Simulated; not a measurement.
# HNi4, r2SCAN: a self-consistent calculation at fixed positions

Program: an electronic-structure code (development build), plane waves with its own PAW datasets. The cell is a known structure type with other elements put in, then strained and with its atoms displaced. It was generated, and needn't be a real material.

## Input

Lengths are in Å, energies in eV and positions fractional. Keys for the starting density, mixing and convergence are left out.

```yaml
crystal:
  lattice:
    - [-0.024658, -0.012989, 3.327019]
    - [2.612492, -2.573082, 1.654145]
    - [2.799413, 2.735345, -1.69372]
  atoms:
    - { symbol: H, position: [0.071931, 0.934356, 0.072215] }
    - { symbol: Ni, position: [0.429746, 0.787679, 0.632933] }
    - { symbol: Ni, position: [0.190434, 0.408497, 0.75353] }
    - { symbol: Ni, position: [0.524462, 0.195578, 0.348618] }
    - { symbol: Ni, position: [0.829537, 0.58501, 0.247412] }
kpoints:
  mp_grid: { grid: [6, 5, 5], shift: [0.5, 0.5, 0.0] }
magnetization:
  spin_polarized: false
scf:
  occupations: { method: fermi_dirac }
  lower_state_search: "off"
hamiltonian:
  pseudopotentials: { kind: paw }
  xc: r2scan
basis:
  ecutwfc: 500
```

## Result

- Free energy: -23393.7458 eV per cell, -4678.7492 eV per atom (its zero depends on the PAW datasets)
- Energy extrapolated to zero smearing: -23393.6329 eV per cell
- Valence electrons: 73
- k-points at the start of the run: 75
- Spin: not polarised

Electrons near each atom are the smooth valence density's integral over a sphere (radii in Å: H 0.66, Ni 1.38). The spheres may overlap, only waves up to 11 Å⁻¹ are summed, and the values aren't ionic charges.

| Atom | Electrons |
|---|---|
| H 1 | 0.50 |
| Ni 2 | 18.07 |
| Ni 3 | 18.26 |
| Ni 4 | 18.14 |
| Ni 5 | 18.35 |

Long-wave Fourier components of the smooth valence density, as its integral over the cell times exp(-iG·r), in electrons:

| h k l | d, Å | Re | Im |
|---|---|---|---|
| 0 0 1 | 3.899 | -17.7 | -1.41 |
| 0 1 0 | 3.670 | -16.1 | 0.20 |
| 1 0 -1 | 2.851 | -13.4 | 2.28 |
| 1 1 -1 | 2.825 | -5.93 | -3.21 |
| 1 1 0 | 2.815 | -21.3 | 0.96 |
| 1 0 0 | 2.807 | -13.3 | -4.57 |
| 0 1 1 | 2.702 | -9.99 | -2.44 |
| 0 1 -1 | 2.644 | 1.06 | 0.01 |
| 1 0 -2 | 1.998 | 1.07 | 0.99 |
| 1 1 -2 | 1.977 | 38.1 | 1.24 |
| 1 1 1 | 1.966 | 4.22 | 4.39 |
| 1 0 1 | 1.952 | 35.5 | 1.91 |
| 0 0 2 | 1.950 | -24.6 | -0.68 |
| 1 -1 -1 | 1.927 | 40.7 | -1.07 |

This state isn't known to be the ground state.
